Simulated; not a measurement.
# HgC4F6, a composed functional: a self-consistent calculation at fixed positions

Program: an electronic-structure code (development build), plane waves with its own PAW datasets. The cell is strained, with displaced atoms. It was generated, and needn't be a real material.

## Input

Lengths are in Å, energies in eV and positions fractional. Keys for the starting density, mixing and convergence are left out.

```yaml
crystal:
  lattice:
    - [4.785827, 0.086821, -0.037402]
    - [-1.537429, 5.505113, -0.026287]
    - [-2.125701, -2.437654, 5.500394]
  atoms:
    - { symbol: Hg, position: [0.008094, 0.959482, 0.985834] }
    - { symbol: C, position: [0.225501, 0.135743, 0.811073] }
    - { symbol: C, position: [0.798723, 0.872905, 0.195067] }
    - { symbol: F, position: [0.422617, 0.009258, 0.76123] }
    - { symbol: F, position: [0.603132, 0.018824, 0.262555] }
    - { symbol: C, position: [0.196431, 0.334246, 0.735013] }
    - { symbol: C, position: [0.808636, 0.672202, 0.264742] }
    - { symbol: F, position: [0.336685, 0.404791, 0.634781] }
    - { symbol: F, position: [0.664814, 0.555413, 0.355693] }
    - { symbol: F, position: [0.052233, 0.48562, 0.770783] }
    - { symbol: F, position: [0.982152, 0.526454, 0.225235] }
kpoints:
  mp_grid: { grid: [4, 4, 4], shift: [0.0, 0.5, 0.5] }
magnetization:
  spin_polarized: false
scf:
  occupations: { method: fermi_dirac }
  lower_state_search: "off"
hamiltonian:
  pseudopotentials: { kind: paw }
  xc:
    exchange: { pbe: { weight: 1.0, kappa: 1.222, mu: 0.1706 } }
    correlation: pbesol
basis:
  ecutwfc: 420
```

## Result

- Free energy: -19581.3908 eV per cell, -1780.1264 eV per atom (its zero depends on the PAW datasets)
- Energy extrapolated to zero smearing: -19581.3908 eV per cell
- Valence electrons: 78
- k-points at the start of the run: 32
- Spin: not polarised

Electrons near each atom are the smooth valence density's integral over a sphere (radii in Å: Hg 1.40, C 1.06, F 0.96). The spheres may overlap, only waves up to 11 Å⁻¹ are summed, and the values aren't ionic charges.

| Atom | Electrons |
|---|---|
| Hg 1 | 18.84 |
| C 2 | 4.61 |
| C 3 | 4.41 |
| F 4 | 6.80 |
| F 5 | 6.71 |
| C 6 | 6.68 |
| C 7 | 5.78 |
| F 8 | 7.12 |
| F 9 | 6.98 |
| F 10 | 6.97 |
| F 11 | 6.85 |

Long-wave Fourier components of the smooth valence density, as its integral over the cell times exp(-iG·r), in electrons:

| h k l | d, Å | Re | Im |
|---|---|---|---|
| 0 0 1 | 5.467 | 12.3 | 1.21 |
| 0 1 0 | 5.053 | 6.46 | 2.03 |
| 0 1 -1 | 4.814 | 7.90 | 3.15 |
| 1 0 -1 | 4.381 | -6.53 | -1.52 |
| 1 0 0 | 4.138 | 13.9 | -1.34 |
| 1 -1 0 | 4.068 | 11.7 | -5.39 |
| 1 -1 -1 | 3.459 | 10.6 | -5.76 |
| 1 1 -1 | 3.179 | 10.5 | 3.26 |
| 0 1 1 | 3.130 | 29.9 | 5.70 |
| 1 -1 1 | 3.098 | 2.80 | -2.03 |
| 1 0 -2 | 2.979 | 15.9 | -1.24 |
| 0 1 -2 | 2.961 | 16.0 | -0.02 |
| 1 1 -2 | 2.773 | 22.9 | -2.29 |
| 0 2 -1 | 2.761 | 16.9 | 4.85 |

This state isn't known to be the ground state.
